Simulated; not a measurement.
# W2BiCuO8, r2SCAN: a self-consistent calculation at fixed positions

Program: an electronic-structure code (development build), plane waves with its own PAW datasets. The cell matches entry 2002544 of the Crystallography Open Database, at 1.033 times its volume per atom. It carries a charge of +1 e.

## Input

Lengths are in Å, energies in eV and positions fractional. Keys for the starting density, mixing and convergence are left out.

```yaml
crystal:
  lattice:
    - [6.140979, 0.0, 0.0]
    - [-2.13167, 5.76883, 0.0]
    - [-0.164272, -2.121186, 4.592318]
  atoms:
    - { symbol: W, position: [0.0449, 0.6198, 0.3987] }
    - { symbol: W, position: [0.3816, 0.5812, 0.8943] }
    - { symbol: Bi, position: [0.7119, 0.0995, 0.6489] }
    - { symbol: Cu, position: [0.2125, 0.1007, 0.1463] }
    - { symbol: O, position: [0.167, 0.794, 0.186] }
    - { symbol: O, position: [0.943, 0.847, 0.621] }
    - { symbol: O, position: [0.796, 0.367, 0.119] }
    - { symbol: O, position: [0.204, 0.392, 0.102] }
    - { symbol: O, position: [0.497, 0.365, 0.647] }
    - { symbol: O, position: [0.66, 0.815, 0.096] }
    - { symbol: O, position: [0.047, 0.411, 0.617] }
    - { symbol: O, position: [0.371, 0.792, 0.685] }
kpoints:
  mp_grid: { grid: [3, 4, 4], shift: [0.5, 0.5, 0.5] }
magnetization:
  spin_polarized: false
scf:
  occupations: { method: methfessel_paxton, width: 0.117 }
  lower_state_search: "off"
hamiltonian:
  pseudopotentials: { kind: paw }
  xc: r2scan
total_charge: 1
basis:
  ecutwfc: 500
```

## Result

- Free energy: -44395.0734 eV per cell, -3699.5895 eV per atom (its zero depends on the PAW datasets)
- Energy extrapolated to zero smearing: -44395.0723 eV per cell
- Valence electrons: 109
- k-points at the start of the run: 24
- Spin: not polarised

Electrons near each atom are the smooth valence density's integral over a sphere (radii in Å: W 1.40, Bi 1.40, Cu 1.40, O 0.95). The spheres may overlap, only waves up to 11 Å⁻¹ are summed, and the values aren't ionic charges.

| Atom | Electrons |
|---|---|
| W 1 | 13.70 |
| W 2 | 13.34 |
| Bi 3 | 12.41 |
| Cu 4 | 18.35 |
| O 5 | 5.84 |
| O 6 | 5.77 |
| O 7 | 5.75 |
| O 8 | 5.79 |
| O 9 | 5.70 |
| O 10 | 5.72 |
| O 11 | 5.75 |
| O 12 | 5.75 |

Long-wave Fourier components of the smooth valence density, as the integral over the cell of the density times exp(-iG·r), in electrons:

| h k l | d, Å | Re | Im |
|---|---|---|---|
| 1 0 0 | 5.655 | 7.84 | -19.7 |
| 0 1 0 | 5.237 | -2.17 | 1.33 |
| 1 -1 0 | 4.910 | -5.38 | 4.36 |
| 0 0 1 | 4.592 | 5.00 | -2.65 |
| 0 1 -1 | 4.517 | 2.59 | 0.66 |
| 1 0 -1 | 3.951 | 5.40 | 2.51 |
| 1 -1 1 | 3.816 | -1.71 | -1.58 |
| 1 1 -1 | 3.299 | 16.5 | -36.7 |
| 1 0 1 | 3.273 | -22.9 | -28.8 |
| 1 1 0 | 3.262 | 1.47 | 4.27 |
| 2 -1 0 | 3.028 | -14.1 | -23.9 |
| 1 -1 -1 | 3.027 | 32.8 | 9.28 |
| 1 -2 1 | 2.924 | 17.4 | -27.8 |
| 0 1 1 | 2.902 | -0.54 | -8.81 |

This state isn't known to be the ground state.
